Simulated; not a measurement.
# S4Fe2K2, r2SCAN +U: a self-consistent calculation at fixed positions

Program: an electronic-structure code (development build), plane waves with its own PAW datasets. The cell matches entry 1527168 of the Crystallography Open Database, at 0.999 times its volume per atom.

## Input

Lengths are in Å, energies in eV and positions fractional. Keys for the starting density, mixing and convergence are left out.

```yaml
crystal:
  lattice:
    - [3.52355297, 5.63768475, 0.0]
    - [3.52355297, -5.63768475, 0.0]
    - [2.0656417, 0.0, -4.98690201]
  atoms:
    - { symbol: S, position: [0.306, 0.084, 0.9] }
    - { symbol: S, position: [0.916, 0.694, 0.6] }
    - { symbol: S, position: [0.694, 0.916, 0.1] }
    - { symbol: S, position: [0.084, 0.306, 0.4] }
    - { symbol: Fe, position: [0.992, 0.008, 0.75] }
    - { symbol: Fe, position: [0.008, 0.992, 0.25] }
    - { symbol: K, position: [0.355, 0.645, 0.75] }
    - { symbol: K, position: [0.645, 0.355, 0.25] }
kpoints:
  mp_grid: { grid: [3, 3, 4], shift: [0.5, 0.5, 0.0] }
magnetization:
  spin_polarized: true
scf:
  occupations: { method: fermi_dirac }
hamiltonian:
  pseudopotentials: { kind: paw }
  xc: r2scan
  hubbard:
    projectors: all-electron-ortho-atomic
    sites: [{ species: Fe, l: d, u_eff: 4.03 }]
basis:
  ecutwfc: 500
```

## Result

- Free energy: -15684.1340 eV per cell, -1960.5168 eV per atom (its zero depends on the PAW datasets)
- Energy extrapolated to zero smearing: -15684.1340 eV per cell
- Valence electrons: 74
- k-points at the start of the run: 19 (the crystal's symmetry wasn't imposed)
- Spin: collinear
- Total spin moment of the cell: about 0.0 μB

Electrons near each atom are the smooth valence density's integral over a sphere (radii in Å: S 1.32, Fe 1.40, K 1.40). The spheres may overlap, only waves up to 11 Å⁻¹ are summed, and the values aren't ionic charges. The spin moments are the program's own, from other spheres that don't overlap.

| Atom | Electrons | Spin moment, μB |
|---|---|---|
| S 1 | 5.45 | -0.01 |
| S 2 | 5.45 | -0.01 |
| S 3 | 5.45 | 0.01 |
| S 4 | 5.45 | 0.01 |
| Fe 5 | 15.77 | 3.58 |
| Fe 6 | 15.77 | -3.58 |
| K 7 | 7.82 | 0.00 |
| K 8 | 7.82 | 0.00 |

Long-wave Fourier components of the smooth valence density, as its integral over the cell times exp(-iG·r), in electrons:

| h k l | d, Å | Re | Im |
|---|---|---|---|
| 0 1 0 | 5.638 | 24.4 | 0.00 |
| 1 0 0 | 5.638 | 24.4 | 0.00 |
| 1 -1 0 | 5.638 | 28.0 | 0.00 |
| 0 1 1 | 4.560 | -2.89 | 0.00 |
| 1 0 1 | 4.560 | 2.89 | 0.00 |
| 1 -1 1 | 3.735 | -5.65 | 0.00 |
| 1 -1 -1 | 3.735 | 5.65 | 0.00 |
| 1 1 0 | 3.255 | 25.1 | 0.00 |
| 1 -2 0 | 3.255 | 30.9 | 0.00 |
| 2 -1 0 | 3.255 | 30.9 | 0.00 |
| 0 1 -1 | 3.240 | 14.8 | 0.00 |
| 1 0 -1 | 3.240 | -14.8 | 0.00 |
| 1 -2 -1 | 3.001 | 4.58 | 0.00 |
| 2 -1 1 | 3.001 | -4.58 | 0.00 |

This state isn't known to be the ground state.
